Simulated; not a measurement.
# HPd, r2SCAN: a self-consistent calculation at fixed positions

Program: an electronic-structure code (development build), plane waves with its own PAW datasets. The cell is strained, with displaced atoms. It was generated, and needn't be a real material.

## Input

Lengths are in Å, energies in eV and positions fractional. Keys for the starting density, mixing and convergence are left out.

```yaml
crystal:
  lattice:
    - [-0.05124, 2.050813, 2.057875]
    - [1.967346, -0.000627, 2.007262]
    - [2.020396, 2.05325, -0.053677]
  atoms:
    - { symbol: H, position: [0.998165, 0.975964, 0.996315] }
    - { symbol: Pd, position: [0.474269, 0.53448, 0.480103] }
kpoints:
  mp_grid: { grid: [7, 8, 7], shift: [0.5, 0.5, 0.0] }
magnetization:
  spin_polarized: false
scf:
  occupations: { method: fermi_dirac }
  lower_state_search: "off"
hamiltonian:
  pseudopotentials: { kind: paw }
  xc: r2scan
basis:
  ecutwfc: 500
```

## Result

- Free energy: -7001.8050 eV per cell, -3500.9025 eV per atom (its zero depends on the PAW datasets)
- Energy extrapolated to zero smearing: -7001.7964 eV per cell
- Valence electrons: 19
- k-points at the start of the run: 196
- Spin: not polarised

Electrons near each atom are the smooth valence density's integral over a sphere (radii in Å: H 0.66, Pd 1.40). The spheres may overlap, only waves up to 11 Å⁻¹ are summed, and the values aren't ionic charges.

| Atom | Electrons |
|---|---|
| H 1 | 0.62 |
| Pd 2 | 17.45 |

Long-wave Fourier components of the smooth valence density, as the integral over the cell of the density times exp(-iG·r), in electrons:

| h k l | d, Å | Re | Im |
|---|---|---|---|
| 0 0 1 | 2.401 | -8.88 | -1.17 |
| 1 0 0 | 2.398 | -8.82 | -1.52 |
| 0 1 0 | 2.319 | -8.39 | 2.04 |
| 1 1 1 | 2.318 | -8.58 | -0.54 |
| 1 1 0 | 2.057 | 8.13 | -0.36 |
| 1 0 1 | 2.052 | 7.80 | 2.20 |
| 0 1 1 | 2.018 | 7.87 | -0.62 |
| 1 0 -1 | 1.479 | 4.28 | 0.14 |
| 0 1 -1 | 1.454 | 3.87 | -1.27 |
| 2 1 1 | 1.452 | 3.98 | 0.93 |
| 1 1 2 | 1.439 | 3.91 | 0.78 |
| 1 -1 0 | 1.438 | 3.71 | 1.36 |
| 1 2 1 | 1.405 | 3.67 | -0.45 |
| 1 1 -1 | 1.257 | -2.27 | 0.45 |

This state isn't known to be the ground state.
